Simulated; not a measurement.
# Ag5Sr, a composed functional: a self-consistent calculation at fixed positions

Program: an electronic-structure code (development build), plane waves with its own PAW datasets. The cell matches entry 1509929 of the Crystallography Open Database, at 0.990 times its volume per atom.

## Input

Lengths are in Å, energies in eV and positions fractional. Keys for the starting density, mixing and convergence are left out.

```yaml
crystal:
  lattice:
    - [2.82803, 4.898287, 0.0]
    - [-2.82803, 4.898287, 0.0]
    - [0.0, 0.0, 4.603584]
  atoms:
    - { symbol: Ag, position: [0.3333, 0.3334, 0.0] }
    - { symbol: Ag, position: [0.6666, 0.6667, 0.0] }
    - { symbol: Ag, position: [0.5, 0.5, 0.5] }
    - { symbol: Ag, position: [0.5, 0.0, 0.5] }
    - { symbol: Ag, position: [0.0, 0.5, 0.5] }
    - { symbol: Sr, position: [0.0, 0.0, 0.0] }
kpoints:
  mp_grid: { grid: [2, 2, 3], shift: [0, 0, 0] }
magnetization:
  spin_polarized: false
scf:
  occupations: { method: fermi_dirac }
hamiltonian:
  pseudopotentials: { kind: paw }
  xc:
    exchange: pbe
    correlation: pbe
    exx: { coeff: 0.347, omega: 0.18 }
basis:
  ecutwfc: 420
```

## Result

The hybrid ran on the mesh above. Its free energy and density were then corrected to a 4×4×4 mesh, by adding the change that a PBE run showed between the two meshes.

- Free energy: -41524.0421 eV per cell, -6920.6737 eV per atom (its zero depends on the PAW datasets)
- Valence electrons: 105
- k-points at the start of the run: 6
- Spin: not polarised

Electrons near each atom are the smooth valence density's integral over a sphere (radii in Å: Ag 1.40, Sr 1.40). The spheres may overlap, only waves up to 11 Å⁻¹ are summed, and the values aren't ionic charges.

| Atom | Electrons |
|---|---|
| Ag 1 | 18.15 |
| Ag 2 | 18.15 |
| Ag 3 | 18.15 |
| Ag 4 | 18.16 |
| Ag 5 | 18.16 |
| Sr 6 | 7.97 |

Long-wave Fourier components of the smooth valence density, as its integral over the cell times exp(-iG·r), in electrons:

| h k l | d, Å | Re | Im |
|---|---|---|---|
| 0 1 0 | 4.898 | -25.3 | 0.01 |
| 1 0 0 | 4.898 | -25.3 | -0.01 |
| 1 1 0 | 4.898 | -25.3 | 0.00 |
| 0 0 1 | 4.604 | -9.07 | 0.00 |
| 0 1 1 | 3.355 | 5.19 | 0.00 |
| 0 1 -1 | 3.355 | 5.19 | 0.00 |
| 1 0 1 | 3.355 | 5.19 | 0.00 |
| 1 0 -1 | 3.355 | 5.19 | 0.00 |
| 1 1 1 | 3.355 | 5.19 | 0.00 |
| 1 1 -1 | 3.355 | 5.19 | 0.00 |
| 1 -1 0 | 2.828 | 16.3 | 0.02 |
| 1 2 0 | 2.828 | 16.3 | -0.01 |
| 2 1 0 | 2.828 | 16.3 | 0.01 |
| 0 2 0 | 2.449 | 24.7 | 0.01 |

This state isn't known to be the ground state.
